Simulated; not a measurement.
# P2ZrH2O6, r2SCAN: a self-consistent calculation at fixed positions

Program: an electronic-structure code (development build), plane waves with its own PAW datasets. The cell is strained, with displaced atoms. It was generated, and needn't be a real material.

## Input

Lengths are in Å, energies in eV and positions fractional. Keys for the starting density, mixing and convergence are left out.

```yaml
crystal:
  lattice:
    - [5.473261, -0.052813, 0.02052]
    - [-2.782368, 4.74092, -0.028225]
    - [0.021129, -0.021361, 5.828084]
  atoms:
    - { symbol: P, position: [0.325405, 0.659252, 0.280178] }
    - { symbol: P, position: [0.667103, 0.323465, 0.711334] }
    - { symbol: Zr, position: [0.005245, 0.980215, 0.984692] }
    - { symbol: H, position: [0.362378, 0.667535, 0.548623] }
    - { symbol: H, position: [0.706763, 0.335345, 0.446575] }
    - { symbol: O, position: [0.152152, 0.785709, 0.22685] }
    - { symbol: O, position: [0.180508, 0.340264, 0.205838] }
    - { symbol: O, position: [0.65187, 0.818945, 0.22666] }
    - { symbol: O, position: [0.791273, 0.199294, 0.786859] }
    - { symbol: O, position: [0.861703, 0.634306, 0.80027] }
    - { symbol: O, position: [0.357792, 0.168351, 0.787083] }
kpoints:
  mp_grid: { grid: [4, 4, 3], shift: [0.0, 0.0, 0.0] }
magnetization:
  spin_polarized: false
scf:
  occupations: { method: fermi_dirac, width: 0.0286 }
  lower_state_search: "off"
hamiltonian:
  pseudopotentials: { kind: paw }
  xc: r2scan
basis:
  ecutwfc: 500
```

## Result

- Free energy: -9162.3956 eV per cell, -832.9451 eV per atom (its zero depends on the PAW datasets)
- Energy extrapolated to zero smearing: -9162.3956 eV per cell
- Valence electrons: 60
- k-points at the start of the run: 26
- Spin: not polarised

Electrons near each atom are the smooth valence density's integral over a sphere (radii in Å: P 1.39, Zr 1.40, H 0.66, O 0.95). The spheres may overlap, only waves up to 11 Å⁻¹ are summed, and the values aren't ionic charges.

| Atom | Electrons |
|---|---|
| P 1 | 8.55 |
| P 2 | 10.15 |
| Zr 3 | 10.10 |
| H 4 | 0.67 |
| H 5 | 0.67 |
| O 6 | 5.99 |
| O 7 | 5.90 |
| O 8 | 5.89 |
| O 9 | 6.27 |
| O 10 | 5.97 |
| O 11 | 5.99 |

Long-wave Fourier components of the smooth valence density, as the integral over the cell of the density times exp(-iG·r), in electrons:

| h k l | d, Å | Re | Im |
|---|---|---|---|
| 0 0 1 | 5.828 | 13.5 | 0.52 |
| 1 -1 0 | 4.773 | 4.46 | -3.22 |
| 0 1 0 | 4.714 | 5.82 | 0.65 |
| 1 0 0 | 4.694 | 8.53 | 0.11 |
| 1 -1 1 | 3.711 | 23.2 | -4.76 |
| 0 1 -1 | 3.678 | -6.19 | -0.85 |
| 1 -1 -1 | 3.675 | -6.23 | 0.90 |
| 1 0 1 | 3.660 | -3.06 | -0.47 |
| 0 1 1 | 3.652 | 21.4 | 1.28 |
| 1 0 -1 | 3.651 | 21.4 | -0.07 |
| 0 0 2 | 2.914 | -19.7 | 2.70 |
| 1 -2 0 | 2.748 | 2.17 | -1.18 |
| 2 -1 0 | 2.736 | 0.75 | -5.96 |
| 1 1 0 | 2.703 | 0.07 | 2.63 |

This state isn't known to be the ground state.
